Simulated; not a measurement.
# YRu2Si2, a composed functional: a self-consistent calculation at fixed positions

Program: an electronic-structure code (development build), plane waves with its own PAW datasets. The cell is a known structure type with other elements put in, at an estimated volume. It was generated, and needn't be a real material.

## Input

Lengths are in Å, energies in eV and positions fractional. Keys for the starting density, mixing and convergence are left out.

```yaml
crystal:
  lattice:
    - [0.0, 4.140058, 0.0]
    - [4.140058, 0.0, 0.0]
    - [2.070029, 2.070029, -4.819615]
  atoms:
    - { symbol: "Y", position: [0.0, 0.0, 0.0] }
    - { symbol: Ru, position: [0.75, 0.25, 0.5] }
    - { symbol: Ru, position: [0.25, 0.75, 0.5] }
    - { symbol: Si, position: [0.371, 0.371, 0.258] }
    - { symbol: Si, position: [0.629, 0.629, 0.742] }
kpoints:
  mp_grid: { grid: [3, 3, 3], shift: [0, 0, 0] }
magnetization:
  spin_polarized: false
scf:
  occupations: { method: fermi_dirac }
hamiltonian:
  pseudopotentials: { kind: paw }
  xc:
    exchange: pbe
    correlation: pbe
    exx: { coeff: 0.227, omega: 0.166 }
basis:
  ecutwfc: 420
```

## Result

The hybrid ran on the mesh above. Its free energy and density were then corrected to a 5×5×4 mesh, by adding the change that a PBE run showed between the two meshes.

- Free energy: -16888.9288 eV per cell, -3377.7858 eV per atom (its zero depends on the PAW datasets)
- Valence electrons: 51
- k-points at the start of the run: 6
- Spin: not polarised

Electrons near each atom are the smooth valence density's integral over a sphere (radii in Å: Y 1.40, Ru 1.40, Si 1.40). The spheres may overlap, only waves up to 11 Å⁻¹ are summed, and the values aren't ionic charges.

| Atom | Electrons |
|---|---|
| Y 1 | 8.79 |
| Ru 2 | 15.53 |
| Ru 3 | 15.53 |
| Si 4 | 3.99 |
| Si 5 | 3.99 |

Long-wave Fourier components of the smooth valence density, as its integral over the cell times exp(-iG·r), in electrons:

| h k l | d, Å | Re | Im |
|---|---|---|---|
| 0 0 1 | 4.820 | -18.6 | 0.00 |
| 0 1 0 | 3.804 | 4.10 | 0.00 |
| 0 1 1 | 3.804 | 4.10 | 0.00 |
| 1 0 0 | 3.804 | 4.10 | 0.00 |
| 1 0 1 | 3.804 | 4.10 | 0.00 |
| 1 1 1 | 2.928 | -11.9 | 0.00 |
| 1 -1 0 | 2.928 | -11.9 | 0.00 |
| 0 1 2 | 2.538 | 5.10 | 0.00 |
| 0 1 -1 | 2.538 | 5.10 | 0.00 |
| 1 0 2 | 2.538 | 5.10 | 0.00 |
| 1 0 -1 | 2.538 | 5.10 | 0.00 |
| 1 1 0 | 2.502 | 19.9 | 0.00 |
| 1 1 2 | 2.502 | 19.9 | 0.00 |
| 1 -1 1 | 2.502 | 19.9 | 0.00 |

This state isn't known to be the ground state.
